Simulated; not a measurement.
# CrK4As2, PBE: a self-consistent calculation at fixed positions

Program: an electronic-structure code (development build), plane waves with its own PAW datasets. The cell is a known structure type with other elements put in, at an estimated volume. It was generated, and needn't be a real material.

## Input

Lengths are in Å, energies in eV and positions fractional. Keys for the starting density, mixing and convergence are left out.

```yaml
crystal:
  lattice:
    - [2.860217, 4.954041, 0.0]
    - [-2.860217, 4.954041, 0.0]
    - [0.0, -3.302691, 8.660154]
  atoms:
    - { symbol: Cr, position: [0.0, 0.0, 0.0] }
    - { symbol: K, position: [0.37615, 0.37615, 0.12845] }
    - { symbol: K, position: [0.62385, 0.62385, 0.87155] }
    - { symbol: As, position: [0.07985, 0.07985, 0.23955] }
    - { symbol: As, position: [0.92015, 0.92015, 0.76045] }
    - { symbol: K, position: [0.20833, 0.20833, 0.62499] }
    - { symbol: K, position: [0.79167, 0.79167, 0.37501] }
kpoints:
  mp_grid: { grid: [4, 4, 2], shift: [0.5, 0.5, 0.5] }
magnetization:
  spin_polarized: false
scf:
  occupations: { method: gaussian, width: 0.037 }
  lower_state_search: "off"
hamiltonian:
  pseudopotentials: { kind: paw }
  xc: pbe
basis:
  ecutwfc: 420
```

## Result

- Free energy: -19240.1484 eV per cell, -2748.5926 eV per atom (its zero depends on the PAW datasets)
- Energy extrapolated to zero smearing: -19240.1421 eV per cell
- Valence electrons: 80
- k-points at the start of the run: 10
- Spin: not polarised

Electrons near each atom are the smooth valence density's integral over a sphere (radii in Å: Cr 1.40, K 1.40, As 1.40). The spheres may overlap, only waves up to 11 Å⁻¹ are summed, and the values aren't ionic charges.

| Atom | Electrons |
|---|---|
| Cr 1 | 13.81 |
| K 2 | 7.85 |
| K 3 | 7.85 |
| As 4 | 14.33 |
| As 5 | 14.33 |
| K 6 | 7.83 |
| K 7 | 7.83 |

Long-wave Fourier components of the smooth valence density, as its integral over the cell times exp(-iG·r), in electrons:

| h k l | d, Å | Re | Im |
|---|---|---|---|
| 0 0 1 | 8.660 | 15.0 | 0.00 |
| 0 1 0 | 4.866 | 28.2 | 0.00 |
| 1 1 -1 | 4.866 | 28.2 | 0.00 |
| 1 0 0 | 4.866 | 28.2 | 0.00 |
| 1 1 0 | 4.629 | 13.7 | 0.00 |
| 0 1 -1 | 4.629 | 13.7 | 0.00 |
| 1 0 -1 | 4.629 | 13.7 | 0.00 |
| 0 0 2 | 4.330 | -13.6 | 0.00 |
| 0 1 1 | 3.939 | -5.40 | 0.00 |
| 1 1 -2 | 3.939 | -5.40 | 0.00 |
| 1 0 1 | 3.939 | -5.40 | 0.00 |
| 0 1 -2 | 3.586 | 11.9 | 0.00 |
| 1 1 1 | 3.586 | 11.9 | 0.00 |
| 1 0 -2 | 3.586 | 11.9 | 0.00 |

This state isn't known to be the ground state.
